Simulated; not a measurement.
# FeReO6Ba2, r2SCAN with spin-orbit coupling: a self-consistent calculation at fixed positions

Program: an electronic-structure code (development build), plane waves with its own PAW datasets. The cell is a known structure type with other elements put in, at an estimated volume. It was generated, and needn't be a real material.

## Input

Lengths are in Å, energies in eV and positions fractional. Keys for the starting density, mixing and convergence are left out.

```yaml
crystal:
  lattice:
    - [0.0, 3.998933, 3.998933]
    - [3.998933, 0.0, 3.998933]
    - [3.998933, 3.998933, 0.0]
  atoms:
    - { symbol: Fe, position: [0.5, 0.5, 0.5] }
    - { symbol: Re, position: [0.0, 0.0, 0.0] }
    - { symbol: O, position: [0.75, 0.25, 0.25] }
    - { symbol: O, position: [0.25, 0.75, 0.25] }
    - { symbol: O, position: [0.25, 0.75, 0.75] }
    - { symbol: O, position: [0.75, 0.25, 0.75] }
    - { symbol: O, position: [0.25, 0.25, 0.75] }
    - { symbol: O, position: [0.75, 0.75, 0.25] }
    - { symbol: Ba, position: [0.25, 0.25, 0.25] }
    - { symbol: Ba, position: [0.75, 0.75, 0.75] }
kpoints:
  mp_grid: { grid: [4, 4, 4], shift: [0.0, 0.0, 0.0] }
magnetization:
  noncollinear: true
  spin_orbit: true
scf:
  occupations: { method: methfessel_paxton, width: 0.1282 }
hamiltonian:
  pseudopotentials: { kind: paw_fr }
  xc: r2scan
basis:
  ecutwfc: 500
```

## Result

- Free energy: -30660.9361 eV per cell, -3066.0936 eV per atom (its zero depends on the PAW datasets)
- Energy extrapolated to zero smearing: -30660.9343 eV per cell
- Valence electrons: 87
- k-points at the start of the run: 8
- Spin: spinor wavefunctions, with every site's spin moment under 0.01 μB

Electrons near each atom are the smooth valence density's integral over a sphere (radii in Å: Fe 1.40, Re 1.40, O 0.95, Ba 1.40). The spheres may overlap, only waves up to 11 Å⁻¹ are summed, and the values aren't ionic charges.

| Atom | Electrons |
|---|---|
| Fe 1 | 16.15 |
| Re 2 | 14.05 |
| O 3 | 5.73 |
| O 4 | 5.73 |
| O 5 | 5.73 |
| O 6 | 5.73 |
| O 7 | 5.73 |
| O 8 | 5.73 |
| Ba 9 | 7.42 |
| Ba 10 | 7.42 |

Long-wave Fourier components of the smooth valence density, as its integral over the cell times exp(-iG·r), in electrons:

| h k l | d, Å | Re | Im |
|---|---|---|---|
| 0 1 0 | 4.618 | -2.43 | 0.00 |
| 1 0 0 | 4.618 | -2.43 | 0.00 |
| 0 0 1 | 4.618 | -2.43 | 0.00 |
| 1 1 1 | 4.618 | -2.43 | 0.00 |
| 0 1 1 | 3.999 | 22.9 | 0.00 |
| 1 0 1 | 3.999 | 22.9 | 0.00 |
| 1 1 0 | 3.999 | 22.9 | 0.00 |
| 1 -1 0 | 2.828 | 15.9 | 0.00 |
| 0 1 -1 | 2.828 | 15.9 | 0.00 |
| 1 0 -1 | 2.828 | 15.9 | 0.00 |
| 1 2 1 | 2.828 | 15.9 | 0.00 |
| 2 1 1 | 2.828 | 15.9 | 0.00 |
| 1 1 2 | 2.828 | 15.9 | 0.00 |
| 0 2 1 | 2.411 | -3.69 | 0.00 |

A later search on this cell and these settings reached a state 169 meV per atom lower, so the state above isn't the ground state.
